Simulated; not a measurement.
# Sm2Co2As2Cl2, a composed functional: a self-consistent calculation at fixed positions

Program: an electronic-structure code (development build), plane waves with its own PAW datasets. The cell is a known structure type with other elements put in, at an estimated volume. It was generated, and needn't be a real material.

## Input

Lengths are in Å, energies in eV and positions fractional. Keys for the starting density, mixing and convergence are left out.

```yaml
crystal:
  lattice:
    - [4.203761, 0.0, 0.0]
    - [0.0, 4.203761, 0.0]
    - [0.0, 0.0, 8.763703]
  atoms:
    - { symbol: Sm, position: [0.25, 0.25, 0.13964] }
    - { symbol: Sm, position: [0.75, 0.75, 0.86036] }
    - { symbol: Co, position: [0.75, 0.25, 0.5] }
    - { symbol: Co, position: [0.25, 0.75, 0.5] }
    - { symbol: As, position: [0.25, 0.25, 0.65602] }
    - { symbol: As, position: [0.75, 0.75, 0.34398] }
    - { symbol: Cl, position: [0.75, 0.25, 0.0] }
    - { symbol: Cl, position: [0.25, 0.75, 0.0] }
kpoints:
  mp_grid: { grid: [4, 4, 2], shift: [0.0, 0.0, 0.0] }
magnetization:
  spin_polarized: false
scf:
  occupations: { method: fermi_dirac }
  lower_state_search: standard
hamiltonian:
  pseudopotentials: { kind: paw }
  xc: { exchange: r2scan, correlation: pbe }
basis:
  ecutwfc: 500
```

## Result

- Free energy: -38666.4402 eV per cell, -4833.3050 eV per atom (its zero depends on the PAW datasets)
- Energy extrapolated to zero smearing: -38666.2678 eV per cell
- Valence electrons: 110
- k-points at the start of the run: 20 (the crystal's symmetry wasn't imposed)
- Spin: not polarised

Electrons near each atom are the smooth valence density's integral over a sphere (radii in Å: Sm 1.40, Co 1.39, As 1.40, Cl 1.28). The spheres may overlap, only waves up to 11 Å⁻¹ are summed, and the values aren't ionic charges.

| Atom | Electrons |
|---|---|
| Sm 1 | 14.11 |
| Sm 2 | 14.11 |
| Co 3 | 16.47 |
| Co 4 | 16.47 |
| As 5 | 14.18 |
| As 6 | 14.18 |
| Cl 7 | 6.76 |
| Cl 8 | 6.76 |

Long-wave Fourier components of the smooth valence density, as its integral over the cell times exp(-iG·r), in electrons:

| h k l | d, Å | Re | Im |
|---|---|---|---|
| 0 0 1 | 8.764 | -17.0 | 0.00 |
| 0 0 2 | 4.382 | 25.8 | 0.00 |
| 0 1 1 | 3.790 | 2.93 | 0.00 |
| 0 1 -1 | 3.790 | -2.93 | 0.00 |
| 1 0 1 | 3.790 | 2.93 | 0.00 |
| 1 0 -1 | 3.790 | -2.93 | 0.00 |
| 0 1 2 | 3.034 | -36.2 | 0.00 |
| 0 1 -2 | 3.034 | 36.2 | 0.00 |
| 1 0 2 | 3.034 | -36.2 | 0.00 |
| 1 0 -2 | 3.034 | 36.2 | 0.00 |
| 1 1 0 | 2.973 | -5.26 | 0.00 |
| 1 -1 0 | 2.973 | 5.25 | 0.00 |
| 0 0 3 | 2.921 | -13.4 | 0.00 |
| 1 1 1 | 2.815 | -17.8 | 0.00 |

This state isn't known to be the ground state.
